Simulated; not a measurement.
# LiHg, r2SCAN: a self-consistent calculation at fixed positions

Program: an electronic-structure code (development build), plane waves with its own PAW datasets. The cell is strained, with displaced atoms. It was generated, and needn't be a real material.

## Input

Lengths are in Å, energies in eV and positions fractional. Keys for the starting density, mixing and convergence are left out.

```yaml
crystal:
  lattice:
    - [3.333551, 0.040817, -0.004211]
    - [0.040817, 3.206304, 0.02306]
    - [-0.004211, 0.02306, 3.146501]
  atoms:
    - { symbol: Li, position: [0.444497, 0.534366, 0.430315] }
    - { symbol: Hg, position: [0.961323, 0.008185, 0.998769] }
kpoints:
  mp_grid: { grid: [5, 6, 6], shift: [0.0, 0.5, 0.0] }
magnetization:
  spin_polarized: false
scf:
  occupations: { method: fermi_dirac }
  lower_state_search: "off"
hamiltonian:
  pseudopotentials: { kind: paw }
  xc: r2scan
basis:
  ecutwfc: 500
```

## Result

- Free energy: -14033.6414 eV per cell, -7016.8207 eV per atom (its zero depends on the PAW datasets)
- Energy extrapolated to zero smearing: -14033.6336 eV per cell
- Valence electrons: 23
- k-points at the start of the run: 90
- Spin: not polarised

Electrons near each atom are the smooth valence density's integral over a sphere (radii in Å: Li 1.40, Hg 1.40). The spheres may overlap, only waves up to 11 Å⁻¹ are summed, and the values aren't ionic charges.

| Atom | Electrons |
|---|---|
| Li 1 | 2.89 |
| Hg 2 | 18.66 |

Long-wave Fourier components of the smooth valence density, as the integral over the cell of the density times exp(-iG·r), in electrons:

| h k l | d, Å | Re | Im |
|---|---|---|---|
| 1 0 0 | 3.333 | 11.3 | 2.58 |
| 0 1 0 | 3.205 | 11.3 | -0.25 |
| 0 0 1 | 3.146 | 11.3 | -0.74 |
| 1 1 0 | 2.340 | 11.1 | 2.05 |
| 1 0 -1 | 2.291 | 10.7 | 2.05 |
| 1 0 1 | 2.284 | 10.2 | 3.44 |
| 1 -1 0 | 2.282 | 10.3 | 3.55 |
| 0 1 1 | 2.262 | 10.8 | -0.06 |
| 0 1 -1 | 2.229 | 10.3 | -1.48 |
| 1 1 1 | 1.885 | 5.65 | 0.60 |
| 1 1 -1 | 1.870 | 5.42 | 1.70 |
| 1 -1 -1 | 1.858 | 5.13 | 1.75 |
| 1 -1 1 | 1.837 | 5.62 | 0.79 |
| 2 0 0 | 1.666 | 5.91 | 3.44 |

This state isn't known to be the ground state.
